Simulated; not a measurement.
# Ba2Ti2O6, r2SCAN +U: a self-consistent calculation at fixed positions

Program: an electronic-structure code (development build), plane waves with its own PAW datasets. The cell matches entry 9016624 of the Crystallography Open Database, at 1.038 times its volume per atom.

## Input

Lengths are in Å, energies in eV and positions fractional. Keys for the starting density, mixing and convergence are left out.

```yaml
crystal:
  lattice:
    - [4.06600445, 4.05438053, 0.0]
    - [4.0427971, -4.05438053, 0.0]
    - [0.01160367, 0.0115733, 4.0543704]
  atoms:
    - { symbol: Ba, position: [0.0, 0.0, 0.0] }
    - { symbol: Ba, position: [0.5, 0.5, 0.0] }
    - { symbol: Ti, position: [0.4893, 0.0, 0.4893] }
    - { symbol: Ti, position: [0.9893, 0.5, 0.4893] }
    - { symbol: O, position: [0.0113, 0.5, 0.02] }
    - { symbol: O, position: [0.5113, 0.0, 0.02] }
    - { symbol: O, position: [0.26565, 0.75435, 0.5113] }
    - { symbol: O, position: [0.76565, 0.25435, 0.5113] }
    - { symbol: O, position: [0.26565, 0.24565, 0.5113] }
    - { symbol: O, position: [0.76565, 0.74565, 0.5113] }
kpoints:
  mp_grid: { grid: [3, 3, 5], shift: [0.0, 0.5, 0.5] }
magnetization:
  spin_polarized: false
scf:
  occupations: { method: fermi_dirac, width: 0.0975 }
hamiltonian:
  pseudopotentials: { kind: paw }
  xc: r2scan
  hubbard:
    projectors: all-electron-ortho-atomic
    sites:
      - { species: Ti, l: d, u_eff: 3.26 }
      - { species: O, l: p, u_eff: 4.69 }
basis:
  ecutwfc: 500
```

## Result

- Free energy: -20352.4031 eV per cell, -2035.2403 eV per atom (its zero depends on the PAW datasets)
- Energy extrapolated to zero smearing: -20352.4031 eV per cell
- Valence electrons: 80
- k-points at the start of the run: 16
- Spin: not polarised

Electrons near each atom are the smooth valence density's integral over a sphere (radii in Å: Ba 1.40, Ti 1.40, O 0.95). The spheres may overlap, only waves up to 11 Å⁻¹ are summed, and the values aren't ionic charges.

| Atom | Electrons |
|---|---|
| Ba 1 | 7.39 |
| Ba 2 | 7.39 |
| Ti 3 | 11.44 |
| Ti 4 | 11.44 |
| O 5 | 5.81 |
| O 6 | 5.81 |
| O 7 | 5.81 |
| O 8 | 5.81 |
| O 9 | 5.81 |
| O 10 | 5.81 |

Eigenvalues of the Hubbard occupation matrices (for one spin):

- Ti 3 3d: 0.14 0.14 0.14 0.28 0.28
- Ti 4 3d: 0.14 0.14 0.14 0.28 0.28
- O 5 2p: 0.82 0.90 0.90
- O 6 2p: 0.82 0.90 0.90
- O 7 2p: 0.82 0.90 0.90
- O 8 2p: 0.82 0.90 0.90
- O 9 2p: 0.82 0.90 0.90
- O 10 2p: 0.82 0.90 0.90

Long-wave Fourier components of the smooth valence density, as its integral over the cell times exp(-iG·r), in electrons:

| h k l | d, Å | Re | Im |
|---|---|---|---|
| 0 0 1 | 4.054 | -16.9 | -1.00 |
| 1 1 0 | 4.054 | -16.9 | -1.00 |
| 1 -1 0 | 4.054 | -16.9 | -1.00 |
| 1 1 1 | 2.871 | 11.0 | 4.14 |
| 1 -1 1 | 2.871 | 11.0 | 4.14 |
| 2 0 0 | 2.871 | 11.0 | 4.14 |
| 1 1 -1 | 2.863 | 10.8 | 0.00 |
| 1 -1 -1 | 2.863 | 10.8 | 0.00 |
| 0 2 0 | 2.863 | 10.8 | 0.00 |
| 2 0 1 | 2.348 | 14.5 | -8.36 |
| 0 2 -1 | 2.339 | 14.9 | 2.80 |
| 0 2 1 | 2.339 | 14.9 | -2.80 |
| 2 0 -1 | 2.339 | 14.9 | -2.80 |
| 0 0 2 | 2.027 | 30.1 | -2.12 |

This state isn't known to be the ground state.
